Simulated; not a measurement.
# Tl4Zr2S6, r2SCAN: a self-consistent calculation at fixed positions

Program: an electronic-structure code (development build), plane waves with its own PAW datasets. The cell is disordered. It was generated, and needn't be a real material.

## Input

Lengths are in Å, energies in eV and positions fractional. Keys for the starting density, mixing and convergence are left out.

```yaml
crystal:
  lattice:
    - [7.176379, -0.751097, -0.246456]
    - [-0.067884, 6.404764, 0.380276]
    - [-0.984921, 0.090965, 6.69698]
  atoms:
    - { symbol: Tl, position: [0.443431, 0.066213, 0.093339] }
    - { symbol: Tl, position: [0.054047, 0.706308, 0.553865] }
    - { symbol: Tl, position: [0.753514, 0.178447, 0.708804] }
    - { symbol: Tl, position: [0.712764, 0.439732, 0.297444] }
    - { symbol: Zr, position: [0.988468, 0.012715, 0.149452] }
    - { symbol: Zr, position: [0.732438, 0.652824, 0.838918] }
    - { symbol: S, position: [0.690834, 0.871193, 0.415055] }
    - { symbol: S, position: [0.130379, 0.072843, 0.76783] }
    - { symbol: S, position: [0.412653, 0.915066, 0.69096] }
    - { symbol: S, position: [0.358105, 0.403586, 0.732886] }
    - { symbol: S, position: [0.135956, 0.498134, 0.114565] }
    - { symbol: S, position: [0.079879, 0.310976, 0.455492] }
kpoints:
  mp_grid: { grid: [3, 3, 3], shift: [0.0, 0.0, 0.5] }
magnetization:
  spin_polarized: false
scf:
  occupations: { method: gaussian, width: 0.0105 }
  lower_state_search: "off"
hamiltonian:
  pseudopotentials: { kind: paw }
  xc: r2scan
basis:
  ecutwfc: 500
```

## Result

- Free energy: -59657.0151 eV per cell, -4971.4179 eV per atom (its zero depends on the PAW datasets)
- Energy extrapolated to zero smearing: -59657.0149 eV per cell
- Valence electrons: 112
- k-points at the start of the run: 14
- Spin: not polarised

Electrons near each atom are the smooth valence density's integral over a sphere (radii in Å: Tl 1.40, Zr 1.40, S 1.32). The spheres may overlap, only waves up to 11 Å⁻¹ are summed, and the values aren't ionic charges.

| Atom | Electrons |
|---|---|
| Tl 1 | 11.22 |
| Tl 2 | 11.31 |
| Tl 3 | 11.29 |
| Tl 4 | 11.25 |
| Zr 5 | 9.66 |
| Zr 6 | 9.64 |
| S 7 | 5.21 |
| S 8 | 5.24 |
| S 9 | 5.18 |
| S 10 | 5.12 |
| S 11 | 5.00 |
| S 12 | 5.21 |

Long-wave Fourier components of the smooth valence density, as the integral over the cell of the density times exp(-iG·r), in electrons:

| h k l | d, Å | Re | Im |
|---|---|---|---|
| 1 0 0 | 7.063 | 8.52 | 13.4 |
| 0 0 1 | 6.650 | -3.46 | 5.62 |
| 0 1 0 | 6.364 | 7.02 | -4.09 |
| 1 0 -1 | 5.322 | -9.80 | -0.72 |
| 1 -1 0 | 4.996 | -3.43 | -11.8 |
| 0 1 1 | 4.726 | 5.15 | -3.77 |
| 1 1 0 | 4.498 | -2.96 | -0.49 |
| 0 1 -1 | 4.479 | 12.7 | -6.53 |
| 1 0 1 | 4.471 | -9.05 | -5.57 |
| 1 -1 -1 | 4.353 | 12.4 | -2.01 |
| 1 1 -1 | 3.857 | -1.26 | -6.70 |
| 1 -1 1 | 3.712 | 3.16 | -3.15 |
| 1 1 1 | 3.607 | -9.11 | -4.33 |
| 2 0 0 | 3.531 | -3.19 | -8.60 |

This state isn't known to be the ground state.
